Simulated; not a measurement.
# TiAs2Te2, r2SCAN0: a self-consistent calculation at fixed positions

Program: an electronic-structure code (development build), plane waves with its own PAW datasets. The cell is a crystal's, with a point defect. It was generated, and needn't be a real material.

## Input

Lengths are in Å, energies in eV and positions fractional. Keys for the starting density, mixing and convergence are left out.

```yaml
crystal:
  lattice:
    - [-0.021206, 5.258566, -0.01772]
    - [3.582906, -0.014435, -0.004435]
    - [1.78879, 2.643661, -6.352962]
  atoms:
    - { symbol: Ti, position: [0.877303, 0.373852, 0.236264] }
    - { symbol: As, position: [0.264929, 0.043881, 0.984447] }
    - { symbol: As, position: [0.730867, 0.053865, 0.001801] }
    - { symbol: Te, position: [0.301464, 0.296252, 0.414197] }
    - { symbol: Te, position: [0.707679, 0.742422, 0.590554] }
kpoints:
  mp_grid: { grid: [2, 3, 2], shift: [0, 0, 0] }
magnetization:
  spin_polarized: false
scf:
  occupations: { method: fermi_dirac }
hamiltonian:
  pseudopotentials: { kind: paw }
  xc: r2scan0
basis:
  ecutwfc: 500
```

## Result

The hybrid ran on the mesh above. Its free energy and density were then corrected to a 4×5×3 mesh, by adding the change that an r2SCAN run showed between the two meshes.

- Free energy: -26219.9174 eV per cell, -5243.9835 eV per atom (its zero depends on the PAW datasets)
- Valence electrons: 74
- k-points at the start of the run: 8
- Spin: not polarised

Electrons near each atom are the smooth valence density's integral over a sphere (radii in Å: Ti 1.40, As 1.40, Te 1.40). The spheres may overlap, only waves up to 11 Å⁻¹ are summed, and the values aren't ionic charges.

| Atom | Electrons |
|---|---|
| Ti 1 | 10.78 |
| As 2 | 13.94 |
| As 3 | 13.97 |
| Te 4 | 14.00 |
| Te 5 | 14.02 |

Long-wave Fourier components of the smooth valence density, as its integral over the cell times exp(-iG·r), in electrons:

| h k l | d, Å | Re | Im |
|---|---|---|---|
| 0 0 1 | 6.342 | 4.23 | -8.87 |
| 1 0 1 | 4.869 | -0.53 | -6.06 |
| 1 0 0 | 4.846 | -3.15 | 6.83 |
| 0 1 1 | 3.450 | 6.94 | 0.49 |
| 0 1 0 | 3.446 | 11.6 | -11.8 |
| 1 0 2 | 3.306 | 10.2 | -7.08 |
| 1 0 -1 | 3.284 | 6.78 | 5.79 |
| 0 0 2 | 3.171 | 21.8 | 0.21 |
| 1 -1 0 | 2.972 | 8.60 | 1.02 |
| 1 1 1 | 2.950 | 10.7 | -3.56 |
| 0 1 2 | 2.737 | 35.5 | -0.74 |
| 0 1 -1 | 2.730 | 33.2 | -12.6 |
| 1 -1 1 | 2.693 | -17.1 | 4.75 |
| 1 -1 -1 | 2.689 | -17.2 | -8.79 |

This state isn't known to be the ground state.
